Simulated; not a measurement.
# O3PbTi, a composed functional: a self-consistent calculation at fixed positions

Program: an electronic-structure code (development build), plane waves with its own PAW datasets. The cell is strained, with displaced atoms. It was generated, and needn't be a real material.

## Input

Lengths are in Å, energies in eV and positions fractional. Keys for the starting density, mixing and convergence are left out.

```yaml
crystal:
  lattice:
    - [3.99098409, 0.00013592, 0.00961651]
    - [0.00013592, 3.97344883, -0.00479014]
    - [0.01018529, -0.00507346, 4.19175076]
  atoms:
    - { symbol: O, position: [0.48860081, 0.01409574, 0.6103005] }
    - { symbol: O, position: [0.99092747, 0.49513539, 0.60883469] }
    - { symbol: O, position: [0.49843515, 0.49213394, 0.13166037] }
    - { symbol: Pb, position: [0.0009594, 0.0003644, 0.98856178] }
    - { symbol: Ti, position: [0.50427881, 0.48777071, 0.52843472], spin: 1.0 }
kpoints:
  mp_grid: { grid: [3, 3, 3], shift: [0, 0, 0] }
magnetization:
  spin_polarized: true
scf:
  occupations: { method: fermi_dirac, width: 0.0952 }
hamiltonian:
  pseudopotentials: { kind: paw }
  xc:
    exchange: pbe
    correlation: pbe
    exx: { coeff: 0.348, omega: 0.254 }
basis:
  ecutwfc: 420
```

## Result

The hybrid ran on the mesh above. Its free energy and density were then corrected to a 5×5×4 mesh, by adding the change that a PBE run showed between the two meshes.

- Free energy: -16115.7604 eV per cell, -3223.1521 eV per atom (its zero depends on the PAW datasets)
- Valence electrons: 44
- k-points at the start of the run: 14
- Spin: collinear, with every site's spin moment under 0.01 μB

Electrons near each atom are the smooth valence density's integral over a sphere (radii in Å: O 0.95, Pb 1.40, Ti 1.40). The spheres may overlap, only waves up to 11 Å⁻¹ are summed, and the values aren't ionic charges.

| Atom | Electrons |
|---|---|
| O 1 | 5.75 |
| O 2 | 5.73 |
| O 3 | 5.81 |
| Pb 4 | 11.76 |
| Ti 5 | 12.14 |

Long-wave Fourier components of the smooth valence density, as the integral over the cell of the density times exp(-iG·r), in electrons:

| h k l | d, Å | Re | Im |
|---|---|---|---|
| 0 0 1 | 4.192 | -3.58 | 5.01 |
| 1 0 0 | 3.991 | -4.29 | 0.06 |
| 0 1 0 | 3.973 | -4.29 | -1.57 |
| 1 0 1 | 2.897 | 10.9 | 2.32 |
| 0 1 -1 | 2.887 | 10.7 | -1.79 |
| 1 0 -1 | 2.883 | 10.9 | -2.72 |
| 0 1 1 | 2.880 | 11.2 | 3.34 |
| 1 1 0 | 2.816 | 9.33 | 0.25 |
| 1 -1 0 | 2.816 | 9.35 | -1.74 |
| 1 -1 1 | 2.343 | 8.61 | -5.07 |
| 1 1 1 | 2.339 | 8.41 | -6.06 |
| 1 1 -1 | 2.336 | 7.84 | 6.10 |
| 1 -1 -1 | 2.332 | 7.64 | 7.05 |
| 0 0 2 | 2.096 | 10.2 | -10.7 |

This state isn't known to be the ground state. A hybrid can settle in a wrong state on a partly filled d or f shell, so these values are doubtful.
